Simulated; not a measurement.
# Bi2Mg2Ba, a composed functional: a self-consistent calculation at fixed positions

Program: an electronic-structure code (development build), plane waves with its own PAW datasets. The cell is disordered. It was generated, and needn't be a real material.

## Input

Lengths are in Å, energies in eV and positions fractional. Keys for the starting density, mixing and convergence are left out.

```yaml
crystal:
  lattice:
    - [5.201711, 0.06257, -0.272466]
    - [0.149423, 5.71856, -0.522485]
    - [-0.031668, -0.307245, 5.877855]
  atoms:
    - { symbol: Bi, position: [0.908641, 0.904323, 0.592874] }
    - { symbol: Bi, position: [0.430116, 0.644943, 0.351272] }
    - { symbol: Mg, position: [0.531604, 0.983439, 0.007564] }
    - { symbol: Mg, position: [0.390853, 0.175268, 0.53578] }
    - { symbol: Ba, position: [0.914779, 0.45842, 0.95376] }
kpoints:
  mp_grid: { grid: [4, 3, 3], shift: [0.5, 0.5, 0.0] }
magnetization:
  spin_polarized: false
scf:
  occupations: { method: fermi_dirac }
  lower_state_search: "off"
hamiltonian:
  pseudopotentials: { kind: paw }
  xc: { exchange: { slater: 0.15, rpbe: 0.85 }, correlation: vwn5 }
basis:
  ecutwfc: 420
```

## Result

- Free energy: -34750.4947 eV per cell, -6950.0989 eV per atom (its zero depends on the PAW datasets)
- Energy extrapolated to zero smearing: -34750.4530 eV per cell
- Valence electrons: 60
- k-points at the start of the run: 18
- Spin: not polarised

Electrons near each atom are the smooth valence density's integral over a sphere (radii in Å: Bi 1.40, Mg 1.40, Ba 1.40). The spheres may overlap, only waves up to 11 Å⁻¹ are summed, and the values aren't ionic charges.

| Atom | Electrons |
|---|---|
| Bi 1 | 12.93 |
| Bi 2 | 12.95 |
| Mg 3 | 8.82 |
| Mg 4 | 8.86 |
| Ba 5 | 7.39 |

Long-wave Fourier components of the smooth valence density, as the integral over the cell of the density times exp(-iG·r), in electrons:

| h k l | d, Å | Re | Im |
|---|---|---|---|
| 0 0 1 | 5.817 | -10.7 | 0.48 |
| 0 1 0 | 5.682 | 8.55 | 7.93 |
| 1 0 0 | 5.197 | -10.2 | 1.00 |
| 0 1 -1 | 4.385 | -9.95 | -12.9 |
| 1 0 -1 | 3.982 | 6.89 | -5.59 |
| 1 1 0 | 3.903 | -5.66 | 5.12 |
| 0 1 1 | 3.806 | 1.81 | 5.60 |
| 1 0 1 | 3.778 | -5.28 | 18.7 |
| 1 -1 0 | 3.770 | 1.64 | 2.66 |
| 1 1 -1 | 3.467 | -3.69 | -3.02 |
| 1 -1 1 | 3.247 | -11.5 | 6.09 |
| 1 -1 -1 | 3.087 | -27.9 | 0.69 |
| 1 1 1 | 3.054 | -17.0 | -14.5 |
| 0 0 2 | 2.909 | 16.7 | -1.64 |

This state isn't known to be the ground state.
